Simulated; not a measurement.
# AgS2Al, PBE: a self-consistent calculation at fixed positions

Program: an electronic-structure code (development build), plane waves with its own PAW datasets. The cell is a crystal's, with a point defect. It was generated, and needn't be a real material.

## Input

Lengths are in Å, energies in eV and positions fractional. Keys for the starting density, mixing and convergence are left out.

```yaml
crystal:
  lattice:
    - [3.504665, 0.01293, 0.027725]
    - [-1.741135, 3.084902, 0.025192]
    - [0.054183, 0.08813, 6.921964]
  atoms:
    - { symbol: Ag, position: [0.383023, 0.668744, 0.562318] }
    - { symbol: S, position: [0.035684, 0.98142, 0.969678] }
    - { symbol: S, position: [0.287318, 0.648348, 0.188051] }
    - { symbol: Al, position: [0.700099, 0.37177, 0.818739] }
kpoints:
  mp_grid: { grid: [6, 6, 3], shift: [0.0, 0.0, 0.5] }
magnetization:
  spin_polarized: false
scf:
  occupations: { method: fermi_dirac }
  lower_state_search: "off"
hamiltonian:
  pseudopotentials: { kind: paw }
  xc: pbe
basis:
  ecutwfc: 420
```

## Result

- Free energy: -9931.0162 eV per cell, -2482.7540 eV per atom (its zero depends on the PAW datasets)
- Energy extrapolated to zero smearing: -9930.9880 eV per cell
- Valence electrons: 34
- k-points at the start of the run: 56
- Spin: not polarised

Electrons near each atom are the smooth valence density's integral over a sphere (radii in Å: Ag 1.40, S 1.32, Al 1.40). The spheres may overlap, only waves up to 11 Å⁻¹ are summed, and the values aren't ionic charges.

| Atom | Electrons |
|---|---|
| Ag 1 | 18.00 |
| S 2 | 5.57 |
| S 3 | 5.20 |
| Al 4 | 2.49 |

Long-wave Fourier components of the smooth valence density, as the integral over the cell of the density times exp(-iG·r), in electrons:

| h k l | d, Å | Re | Im |
|---|---|---|---|
| 0 0 1 | 6.920 | -8.26 | 4.83 |
| 0 0 2 | 3.460 | 9.79 | -10.2 |
| 0 1 0 | 3.091 | -5.59 | 13.3 |
| 1 0 0 | 3.058 | -7.63 | -11.2 |
| 1 -1 0 | 3.039 | -2.31 | 13.1 |
| 0 1 1 | 2.849 | 4.96 | -9.61 |
| 1 0 1 | 2.824 | 11.1 | 3.66 |
| 0 1 -1 | 2.796 | 9.18 | -7.99 |
| 1 -1 1 | 2.784 | 1.52 | -10.2 |
| 1 -1 -1 | 2.782 | 6.31 | -11.6 |
| 1 0 -1 | 2.770 | 9.04 | 8.70 |
| 0 1 2 | 2.334 | 5.42 | 10.3 |
| 1 0 2 | 2.321 | -9.37 | 2.00 |
| 0 0 3 | 2.307 | -3.93 | 10.7 |

This state isn't known to be the ground state.
